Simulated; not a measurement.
# Cl8Pa2, r2SCAN: a self-consistent calculation at fixed positions

Program: an electronic-structure code (development build), plane waves with its own PAW datasets. The cell is a known structure type with other elements put in, at an estimated volume. It was generated, and needn't be a real material.

## Input

Lengths are in Å, energies in eV and positions fractional. Keys for the starting density, mixing and convergence are left out.

```yaml
crystal:
  lattice:
    - [-4.227081, 4.227081, 3.811751]
    - [4.227081, -4.227081, 3.811751]
    - [4.227081, 4.227081, -3.811751]
  atoms:
    - { symbol: Cl, position: [0.361, 0.804, 0.557] }
    - { symbol: Cl, position: [0.804, 0.747, 0.443] }
    - { symbol: Cl, position: [0.747, 0.804, 0.943] }
    - { symbol: Cl, position: [0.804, 0.361, 0.057] }
    - { symbol: Cl, position: [0.639, 0.196, 0.443] }
    - { symbol: Cl, position: [0.196, 0.639, 0.943] }
    - { symbol: Cl, position: [0.253, 0.196, 0.057] }
    - { symbol: Cl, position: [0.196, 0.253, 0.557] }
    - { symbol: Pa, position: [0.125, 0.875, 0.25] }
    - { symbol: Pa, position: [0.875, 0.125, 0.75] }
kpoints:
  mp_grid: { grid: [3, 3, 3], shift: [0.5, 0.5, 0.5] }
magnetization:
  spin_polarized: false
scf:
  occupations: { method: methfessel_paxton, width: 0.0269 }
  lower_state_search: "off"
hamiltonian:
  pseudopotentials: { kind: paw }
  xc: r2scan
basis:
  ecutwfc: 500
```

## Result

- Free energy: -36004.5632 eV per cell, -3600.4563 eV per atom (its zero depends on the PAW datasets)
- Energy extrapolated to zero smearing: -36004.5631 eV per cell
- Valence electrons: 82
- k-points at the start of the run: 6
- Spin: not polarised

Electrons near each atom are the smooth valence density's integral over a sphere (radii in Å: Cl 1.28, Pa 1.40). The spheres may overlap, only waves up to 11 Å⁻¹ are summed, and the values aren't ionic charges.

| Atom | Electrons |
|---|---|
| Cl 1 | 6.26 |
| Cl 2 | 6.26 |
| Cl 3 | 6.26 |
| Cl 4 | 6.26 |
| Cl 5 | 6.26 |
| Cl 6 | 6.26 |
| Cl 7 | 6.26 |
| Cl 8 | 6.26 |
| Pa 9 | 9.58 |
| Pa 10 | 9.58 |

Long-wave Fourier components of the smooth valence density, as its integral over the cell times exp(-iG·r), in electrons:

| h k l | d, Å | Re | Im |
|---|---|---|---|
| 0 1 0 | 5.662 | 13.0 | 0.00 |
| 0 1 -1 | 5.662 | -13.0 | 0.00 |
| 1 0 0 | 5.662 | 13.0 | 0.00 |
| 1 0 -1 | 5.662 | 13.0 | 0.00 |
| 1 -1 -1 | 4.227 | 19.2 | 0.00 |
| 1 -1 1 | 4.227 | -19.2 | 0.00 |
| 0 1 1 | 3.387 | -1.53 | 0.00 |
| 1 -2 0 | 3.387 | 1.53 | 0.00 |
| 2 -1 -1 | 3.387 | -1.53 | 0.00 |
| 0 1 -2 | 3.387 | 1.53 | 0.00 |
| 1 0 1 | 3.387 | 1.53 | 0.00 |
| 1 0 -2 | 3.387 | 1.53 | 0.00 |
| 1 -2 1 | 3.387 | 1.53 | 0.00 |
| 2 -1 0 | 3.387 | 1.53 | 0.00 |

This state isn't known to be the ground state.
